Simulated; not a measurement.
# P, r2SCAN: a self-consistent calculation at fixed positions

Program: an electronic-structure code (development build), plane waves with its own PAW datasets. The system is an isolated atom, molecule or cluster in a periodic box.

## Input

Lengths are in Å, energies in eV and positions fractional. Keys for the starting density, mixing and convergence are left out.

```yaml
crystal:
  lattice:
    - [11.952228, 0.0, 0.0]
    - [0.0, 11.843754, 0.0]
    - [0.0, 0.0, 9.647822]
  atoms:
    - { symbol: P, position: [0.046896, 0.061883, 0.577837] }
kpoints:
  mp_grid: { grid: [1, 1, 1], shift: [0.0, 0.0, 0.0] }
magnetization:
  spin_polarized: false
scf:
  occupations: { method: fermi_dirac }
  lower_state_search: "off"
hamiltonian:
  pseudopotentials: { kind: paw }
  xc: r2scan
basis:
  ecutwfc: 500
```

## Result

- Free energy: -753.7211 eV per cell, -753.7211 eV per atom (its zero depends on the PAW datasets)
- Energy extrapolated to zero smearing: -753.5132 eV per cell
- Valence electrons: 5
- k-points at the start of the run: 1
- Spin: not polarised

Electrons near each atom are the smooth valence density's integral over a sphere (radii in Å: P 1.39). The spheres may overlap, only waves up to 11 Å⁻¹ are summed, and the values aren't ionic charges.

| Atom | Electrons |
|---|---|
| P 1 | 3.68 |

Long-wave Fourier components of the smooth valence density, as its integral over the cell times exp(-iG·r), in electrons:

| h k l | d, Å | Re | Im |
|---|---|---|---|
| 1 0 0 | 11.952 | 4.44 | -1.35 |
| 0 1 0 | 11.844 | 4.29 | -1.76 |
| 0 0 1 | 9.648 | -3.94 | 2.10 |
| 1 1 0 | 8.413 | 3.34 | -2.72 |
| 1 -1 0 | 8.413 | 4.29 | 0.41 |
| 1 0 1 | 7.507 | -2.94 | 2.93 |
| 1 0 -1 | 7.507 | -4.08 | -0.80 |
| 0 1 1 | 7.480 | -2.65 | 3.19 |
| 0 1 -1 | 7.480 | -4.13 | -0.41 |
| 1 1 1 | 6.341 | -1.50 | 3.56 |
| 1 1 -1 | 6.341 | -3.79 | 0.75 |
| 1 -1 1 | 6.341 | -3.56 | 1.49 |
| 1 -1 -1 | 6.341 | -3.22 | -2.13 |
| 2 0 0 | 5.976 | 3.11 | -2.08 |

This state isn't known to be the ground state.
